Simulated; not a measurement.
# Tl3Lu, r2SCAN: a self-consistent calculation at fixed positions

Program: an electronic-structure code (development build), plane waves with its own PAW datasets. The cell is strained, with displaced atoms. It was generated, and needn't be a real material.

## Input

Lengths are in Å, energies in eV and positions fractional. Keys for the starting density, mixing and convergence are left out.

```yaml
crystal:
  lattice:
    - [4.759044, -0.073358, 0.009334]
    - [-0.073358, 4.659202, 0.051037]
    - [0.009334, 0.051037, 4.568728]
  atoms:
    - { symbol: Tl, position: [0.997347, 0.514305, 0.515238] }
    - { symbol: Tl, position: [0.513221, 0.014364, 0.519471] }
    - { symbol: Tl, position: [0.507705, 0.472078, 0.987055] }
    - { symbol: Lu, position: [0.971634, 0.007712, 0.051638] }
kpoints:
  mp_grid: { grid: [4, 4, 4], shift: [0.0, 0.5, 0.0] }
magnetization:
  spin_polarized: false
scf:
  occupations: { method: fermi_dirac }
  lower_state_search: "off"
hamiltonian:
  pseudopotentials: { kind: paw }
  xc: r2scan
basis:
  ecutwfc: 500
```

## Result

- Free energy: -49119.9996 eV per cell, -12279.9999 eV per atom (its zero depends on the PAW datasets)
- Energy extrapolated to zero smearing: -49119.9717 eV per cell
- Valence electrons: 64
- k-points at the start of the run: 32
- Spin: not polarised

Electrons near each atom are the smooth valence density's integral over a sphere (radii in Å: Tl 1.40, Lu 1.40). The spheres may overlap, only waves up to 11 Å⁻¹ are summed, and the values aren't ionic charges.

| Atom | Electrons |
|---|---|
| Tl 1 | 11.39 |
| Tl 2 | 11.39 |
| Tl 3 | 11.39 |
| Lu 4 | 22.77 |

Long-wave Fourier components of the smooth valence density, as its integral over the cell times exp(-iG·r), in electrons:

| h k l | d, Å | Re | Im |
|---|---|---|---|
| 1 0 0 | 4.757 | 10.8 | 5.19 |
| 0 1 0 | 4.657 | 11.2 | -2.71 |
| 0 0 1 | 4.568 | 9.99 | -3.73 |
| 1 -1 0 | 3.381 | 9.78 | 1.52 |
| 1 0 1 | 3.302 | 10.0 | -3.81 |
| 0 1 1 | 3.298 | 9.39 | -8.31 |
| 1 0 -1 | 3.288 | 8.17 | 9.11 |
| 1 1 0 | 3.277 | 10.2 | 5.15 |
| 0 1 -1 | 3.225 | 9.62 | 3.94 |
| 1 -1 -1 | 2.735 | 31.9 | 8.66 |
| 1 -1 1 | 2.701 | 34.2 | -3.05 |
| 1 1 1 | 2.687 | 33.4 | -4.62 |
| 1 1 -1 | 2.639 | 31.9 | 7.02 |
| 2 0 0 | 2.379 | 29.0 | 3.96 |

This state isn't known to be the ground state.
